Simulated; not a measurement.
# EuMgC2Sb6, r2SCAN: a self-consistent calculation at fixed positions

Program: an electronic-structure code (development build), plane waves with its own PAW datasets. The cell is a known structure type with other elements put in, at an estimated volume. It was generated, and needn't be a real material.

## Input

Lengths are in Å, energies in eV and positions fractional. Keys for the starting density, mixing and convergence are left out.

```yaml
crystal:
  lattice:
    - [6.34983638, 0.0, 0.0]
    - [-3.17491769, 5.49912292, 0.0]
    - [-3.17491769, 1.83303693, 7.04612703]
  atoms:
    - { symbol: Eu, position: [0.0, 0.0, 0.0] }
    - { symbol: Mg, position: [0.5, 0.5, 0.5] }
    - { symbol: C, position: [0.24293, 0.75707, 0.72879] }
    - { symbol: C, position: [0.75707, 0.24293, 0.27121] }
    - { symbol: Sb, position: [0.49182, 0.72058, 0.73176] }
    - { symbol: Sb, position: [0.27942, 0.03948, 0.73176] }
    - { symbol: Sb, position: [0.96052, 0.50818, 0.73176] }
    - { symbol: Sb, position: [0.50818, 0.27942, 0.26824] }
    - { symbol: Sb, position: [0.72058, 0.96052, 0.26824] }
    - { symbol: Sb, position: [0.03948, 0.49182, 0.26824] }
kpoints:
  mp_grid: { grid: [4, 4, 3], shift: [0.5, 0.5, 0.5] }
magnetization:
  spin_polarized: false
scf:
  occupations: { method: fermi_dirac }
  lower_state_search: standard
hamiltonian:
  pseudopotentials: { kind: paw }
  xc: r2scan
basis:
  ecutwfc: 500
```

## Result

- Free energy: -50177.4346 eV per cell, -5017.7435 eV per atom (its zero depends on the PAW datasets)
- Energy extrapolated to zero smearing: -50177.2983 eV per cell
- Valence electrons: 125
- k-points at the start of the run: 24
- Spin: not polarised

Electrons near each atom are the smooth valence density's integral over a sphere (radii in Å: Eu 1.40, Mg 1.40, C 1.06, Sb 1.40). The spheres may overlap, only waves up to 11 Å⁻¹ are summed, and the values aren't ionic charges.

| Atom | Electrons |
|---|---|
| Eu 1 | 14.74 |
| Mg 2 | 9.19 |
| C 3 | 5.21 |
| C 4 | 5.21 |
| Sb 5 | 13.82 |
| Sb 6 | 13.82 |
| Sb 7 | 13.82 |
| Sb 8 | 13.82 |
| Sb 9 | 13.82 |
| Sb 10 | 13.82 |

Long-wave Fourier components of the smooth valence density, as its integral over the cell times exp(-iG·r), in electrons:

| h k l | d, Å | Re | Im |
|---|---|---|---|
| 0 0 1 | 7.046 | -4.42 | 0.00 |
| 0 1 0 | 5.322 | 0.03 | 0.00 |
| 1 0 0 | 5.322 | 0.03 | 0.00 |
| 1 -1 -1 | 5.322 | 0.02 | 0.00 |
| 1 -1 0 | 4.878 | -3.03 | 0.00 |
| 1 0 -1 | 4.878 | -3.03 | 0.00 |
| 0 1 1 | 4.878 | -3.03 | 0.00 |
| 0 1 -1 | 3.810 | 42.0 | 0.00 |
| 1 -1 -2 | 3.810 | 42.0 | 0.00 |
| 1 0 1 | 3.810 | 42.0 | 0.00 |
| 0 0 2 | 3.523 | -45.5 | 0.00 |
| 0 1 2 | 3.352 | 11.7 | 0.00 |
| 1 0 -2 | 3.352 | 11.7 | 0.00 |
| 1 -1 1 | 3.352 | 11.7 | 0.00 |

This state isn't known to be the ground state.
